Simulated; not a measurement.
# Sr2CoO4, LDA with spin-orbit coupling: a self-consistent calculation at fixed positions

Program: an electronic-structure code (development build), plane waves with its own PAW datasets. The cell is a known structure type with other elements put in, then strained and with its atoms displaced. It was generated, and needn't be a real material.

## Input

Lengths are in Å, energies in eV and positions fractional. Keys for the starting density, mixing and convergence are left out.

```yaml
crystal:
  lattice:
    - [0.020232, 3.897349, 0.001445]
    - [3.922326, 0.020232, 0.005312]
    - [1.962547, 1.956415, -6.46169]
  atoms:
    - { symbol: Sr, position: [0.345721, 0.360438, 0.29958] }
    - { symbol: Sr, position: [0.649241, 0.663742, 0.69465] }
    - { symbol: Co, position: [0.009356, 0.975506, 0.011667], spin: 3, spin_axis: [0.27913, 0.27826, -0.91905] }
    - { symbol: O, position: [0.507123, 0.005087, 0.992179] }
    - { symbol: O, position: [0.975827, 0.497112, 0.996865] }
    - { symbol: O, position: [0.1855, 0.161257, 0.675172] }
    - { symbol: O, position: [0.828094, 0.839661, 0.32361] }
kpoints:
  mp_grid: { grid: [5, 5, 3], shift: [0.0, 0.5, 0.0] }
magnetization:
  noncollinear: true
  spin_orbit: true
scf:
  occupations: { method: fermi_dirac }
hamiltonian:
  pseudopotentials: { kind: paw_fr }
  xc: lda
basis:
  ecutwfc: 420
```

## Result

- Free energy: -14177.9614 eV per cell, -2025.4231 eV per atom (its zero depends on the PAW datasets)
- Energy extrapolated to zero smearing: -14177.8985 eV per cell
- Valence electrons: 61
- k-points at the start of the run: 75
- Spin: spinor wavefunctions
- Total spin moment of the cell: about (0.5, -0.1, -2.1) μB

Electrons near each atom are the smooth valence density's integral over a sphere (radii in Å: Sr 1.40, Co 1.39, O 0.95). The spheres may overlap, only waves up to 11 Å⁻¹ are summed, and the values aren't ionic charges. The spin moments are the program's own, under a smooth weight round each atom that overlaps its neighbours', so an atom can show some of a neighbour's spin and they needn't add up to the total.

| Atom | Electrons | Spin moment (x, y, z), μB |
|---|---|---|
| Sr 1 | 8.06 | 0.00, 0.00, 0.00 |
| Sr 2 | 8.06 | 0.00, 0.00, -0.01 |
| Co 3 | 17.10 | 0.34, -0.06, -1.59 |
| O 4 | 5.56 | 0.07, -0.01, -0.32 |
| O 5 | 5.56 | 0.07, -0.01, -0.35 |
| O 6 | 5.51 | 0.00, 0.00, 0.00 |
| O 7 | 5.55 | 0.01, 0.00, -0.07 |

Long-wave Fourier components of the smooth valence density, as its integral over the cell times exp(-iG·r), in electrons:

| h k l | d, Å | Re | Im |
|---|---|---|---|
| 0 0 1 | 6.465 | 16.6 | -0.83 |
| 0 1 0 | 3.756 | 12.0 | 2.33 |
| 0 1 1 | 3.751 | 12.0 | 1.40 |
| 1 0 0 | 3.732 | 11.1 | -0.12 |
| 1 0 1 | 3.731 | 12.7 | -1.43 |
| 0 0 2 | 3.232 | 8.24 | -1.60 |
| 0 1 -1 | 2.905 | 11.5 | 1.66 |
| 0 1 2 | 2.897 | 11.8 | -0.26 |
| 1 0 -1 | 2.892 | 11.8 | 1.55 |
| 1 0 2 | 2.890 | 11.6 | -1.15 |
| 1 1 1 | 2.779 | 20.4 | -1.13 |
| 1 -1 0 | 2.750 | 19.9 | -2.60 |
| 1 1 0 | 2.555 | -3.27 | 1.06 |
| 1 1 2 | 2.551 | -1.76 | -1.34 |

This state isn't known to be the ground state.
